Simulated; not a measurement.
# Al4Th2, PBE: a self-consistent calculation at fixed positions

Program: an electronic-structure code (development build), plane waves with its own PAW datasets. The cell is strained, with displaced atoms. It was generated, and needn't be a real material.

## Input

Lengths are in Å, energies in eV and positions fractional. Keys for the starting density, mixing and convergence are left out.

```yaml
crystal:
  lattice:
    - [4.46, 0.046752, 0.035022]
    - [-2.189512, 3.669263, -0.05523]
    - [0.066437, -0.082622, 8.274413]
  atoms:
    - { symbol: Al, position: [0.311354, 0.62318, 0.245986] }
    - { symbol: Al, position: [0.33121, 0.657147, 0.752825] }
    - { symbol: Al, position: [0.651189, 0.324697, 0.260584] }
    - { symbol: Al, position: [0.697557, 0.363072, 0.757494] }
    - { symbol: Th, position: [0.027457, 0.029675, 0.992281] }
    - { symbol: Th, position: [0.008749, 0.014453, 0.506243] }
kpoints:
  mp_grid: { grid: [5, 5, 2], shift: [0.0, 0.5, 0.0] }
magnetization:
  spin_polarized: false
scf:
  occupations: { method: fermi_dirac }
  lower_state_search: "off"
hamiltonian:
  pseudopotentials: { kind: paw }
  xc: pbe
basis:
  ecutwfc: 420
```

## Result

- Free energy: -28619.5177 eV per cell, -4769.9196 eV per atom (its zero depends on the PAW datasets)
- Energy extrapolated to zero smearing: -28619.4797 eV per cell
- Valence electrons: 36
- k-points at the start of the run: 26
- Spin: not polarised

Electrons near each atom are the smooth valence density's integral over a sphere (radii in Å: Al 1.40, Th 1.40). The spheres may overlap, only waves up to 11 Å⁻¹ are summed, and the values aren't ionic charges.

| Atom | Electrons |
|---|---|
| Al 1 | 2.30 |
| Al 2 | 2.35 |
| Al 3 | 2.28 |
| Al 4 | 2.34 |
| Th 5 | 8.52 |
| Th 6 | 8.50 |

Long-wave Fourier components of the smooth valence density, as the integral over the cell of the density times exp(-iG·r), in electrons:

| h k l | d, Å | Re | Im |
|---|---|---|---|
| 0 0 1 | 8.272 | 0.06 | 0.91 |
| 0 0 2 | 4.136 | 7.42 | 0.42 |
| 1 0 0 | 3.854 | 9.37 | -1.38 |
| 1 -1 0 | 3.781 | 9.20 | 0.36 |
| 0 1 0 | 3.691 | 8.14 | -1.64 |
| 1 0 1 | 3.498 | -0.19 | -0.04 |
| 1 0 -1 | 3.489 | 0.07 | -1.22 |
| 1 -1 1 | 3.470 | 0.00 | 0.25 |
| 1 -1 -1 | 3.408 | -0.01 | -0.35 |
| 0 1 -1 | 3.397 | 0.09 | -0.78 |
| 0 1 1 | 3.346 | -0.26 | -0.03 |
| 1 -1 2 | 2.825 | 7.24 | 0.14 |
| 1 0 2 | 2.824 | 7.02 | -0.68 |
| 1 0 -2 | 2.815 | 7.05 | -0.70 |

This state isn't known to be the ground state.
